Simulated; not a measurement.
# Cl6Ir2, r2SCAN: a self-consistent calculation at fixed positions

Program: an electronic-structure code (development build), plane waves with its own PAW datasets. The cell is a crystal's, with a point defect. It was generated, and needn't be a real material.

## Input

Lengths are in Å, energies in eV and positions fractional. Keys for the starting density, mixing and convergence are left out.

```yaml
crystal:
  lattice:
    - [6.196613, 0.013107, 0.021952]
    - [-3.086956, 5.46449, -0.019429]
    - [0.023608, -0.010497, 6.888156]
  atoms:
    - { symbol: Cl, position: [0.325037, 0.669171, 0.24844] }
    - { symbol: Ir, position: [0.653939, 0.333787, 0.752996] }
    - { symbol: Ir, position: [0.334472, 0.992446, 0.252382] }
    - { symbol: Cl, position: [0.331569, 0.324403, 0.758726] }
    - { symbol: Cl, position: [0.007278, 0.325893, 0.243891] }
    - { symbol: Cl, position: [0.675835, 0.008219, 0.759386] }
    - { symbol: Cl, position: [0.662908, 0.662328, 0.248806] }
    - { symbol: Cl, position: [0.002235, 0.680426, 0.748898] }
kpoints:
  mp_grid: { grid: [4, 4, 3], shift: [0.0, 0.0, 0.0] }
magnetization:
  spin_polarized: false
scf:
  occupations: { method: methfessel_paxton, width: 0.0477 }
  lower_state_search: "off"
hamiltonian:
  pseudopotentials: { kind: paw }
  xc: r2scan
basis:
  ecutwfc: 500
```

## Result

- Free energy: -30391.5537 eV per cell, -3798.9442 eV per atom (its zero depends on the PAW datasets)
- Energy extrapolated to zero smearing: -30391.5531 eV per cell
- Valence electrons: 76
- k-points at the start of the run: 26
- Spin: not polarised

Electrons near each atom are the smooth valence density's integral over a sphere (radii in Å: Cl 1.28, Ir 1.40). The spheres may overlap, only waves up to 11 Å⁻¹ are summed, and the values aren't ionic charges.

| Atom | Electrons |
|---|---|
| Cl 1 | 6.80 |
| Ir 2 | 16.46 |
| Ir 3 | 15.88 |
| Cl 4 | 6.56 |
| Cl 5 | 6.21 |
| Cl 6 | 6.32 |
| Cl 7 | 6.19 |
| Cl 8 | 6.24 |

Long-wave Fourier components of the smooth valence density, as the integral over the cell of the density times exp(-iG·r), in electrons:

| h k l | d, Å | Re | Im |
|---|---|---|---|
| 0 0 1 | 6.888 | 1.04 | -0.17 |
| 0 1 0 | 5.471 | -0.40 | -7.07 |
| 1 0 0 | 5.402 | -14.6 | -0.69 |
| 1 -1 0 | 5.382 | -13.3 | -15.4 |
| 0 1 -1 | 4.290 | -16.2 | 10.9 |
| 0 1 1 | 4.278 | 15.7 | -12.0 |
| 1 0 1 | 4.260 | -21.9 | -0.32 |
| 1 -1 1 | 4.257 | 9.71 | 2.17 |
| 1 0 -1 | 4.241 | 21.5 | 1.05 |
| 1 -1 -1 | 4.226 | -9.51 | -1.34 |
| 0 0 2 | 3.444 | -45.7 | 1.13 |
| 1 1 0 | 3.149 | 0.68 | -4.98 |
| 1 -2 0 | 3.138 | -2.51 | -3.79 |
| 2 -1 0 | 3.098 | 0.43 | 8.50 |

This state isn't known to be the ground state.
